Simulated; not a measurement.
# La2Se4V2O2, PBE: a self-consistent calculation at fixed positions

Program: an electronic-structure code (development build), plane waves with its own PAW datasets. The cell is disordered. It was generated, and needn't be a real material.

## Input

Lengths are in Å, energies in eV and positions fractional. Keys for the starting density, mixing and convergence are left out.

```yaml
crystal:
  lattice:
    - [6.124374, -0.351194, 0.022246]
    - [0.162106, 6.833343, -0.446169]
    - [0.342588, -1.000941, 5.086542]
  atoms:
    - { symbol: La, position: [0.00792, 0.093691, 0.622419] }
    - { symbol: La, position: [0.976518, 0.466858, 0.247869] }
    - { symbol: Se, position: [0.896796, 0.717753, 0.819778] }
    - { symbol: Se, position: [0.447386, 0.180797, 0.303825] }
    - { symbol: Se, position: [0.499518, 0.03001, 0.769235] }
    - { symbol: Se, position: [0.192616, 0.926491, 0.051979] }
    - { symbol: V, position: [0.605469, 0.412553, 0.751522] }
    - { symbol: V, position: [0.622762, 0.815611, 0.267619] }
    - { symbol: O, position: [0.3267, 0.629887, 0.99737] }
    - { symbol: O, position: [0.420306, 0.457392, 0.181404] }
kpoints:
  mp_grid: { grid: [3, 3, 4], shift: [0.0, 0.0, 0.5] }
magnetization:
  spin_polarized: false
scf:
  occupations: { method: cold, width: 0.0447 }
  lower_state_search: "off"
hamiltonian:
  pseudopotentials: { kind: paw }
  xc: pbe
basis:
  ecutwfc: 420
```

## Result

- Free energy: -41332.0840 eV per cell, -4133.2084 eV per atom (its zero depends on the PAW datasets)
- Energy extrapolated to zero smearing: -41332.0833 eV per cell
- Valence electrons: 124
- k-points at the start of the run: 18
- Spin: not polarised

Electrons near each atom are the smooth valence density's integral over a sphere (radii in Å: La 1.40, Se 1.40, V 1.40, O 0.95). The spheres may overlap, only waves up to 11 Å⁻¹ are summed, and the values aren't ionic charges.

| Atom | Electrons |
|---|---|
| La 1 | 8.29 |
| La 2 | 8.21 |
| Se 3 | 15.14 |
| Se 4 | 15.13 |
| Se 5 | 15.11 |
| Se 6 | 15.24 |
| V 7 | 11.83 |
| V 8 | 11.74 |
| O 9 | 5.48 |
| O 10 | 5.46 |

Long-wave Fourier components of the smooth valence density, as its integral over the cell times exp(-iG·r), in electrons:

| h k l | d, Å | Re | Im |
|---|---|---|---|
| 0 1 0 | 6.624 | 14.8 | 5.50 |
| 1 0 0 | 6.114 | -19.7 | -1.14 |
| 0 0 1 | 5.011 | 17.2 | 1.89 |
| 0 1 -1 | 4.593 | 3.27 | 16.2 |
| 1 -1 0 | 4.524 | -0.30 | -30.9 |
| 1 1 0 | 4.462 | -13.7 | 5.48 |
| 1 0 1 | 4.025 | -11.6 | -4.73 |
| 1 -1 1 | 3.817 | 10.6 | -11.8 |
| 1 0 -1 | 3.741 | 17.9 | -20.0 |
| 0 1 1 | 3.584 | -4.01 | 19.4 |
| 1 1 -1 | 3.543 | 12.7 | -9.12 |
| 0 2 0 | 3.312 | 7.49 | 1.23 |
| 1 1 1 | 3.155 | 6.98 | 4.40 |
| 0 2 -1 | 3.154 | -1.67 | -1.37 |

This state isn't known to be the ground state.
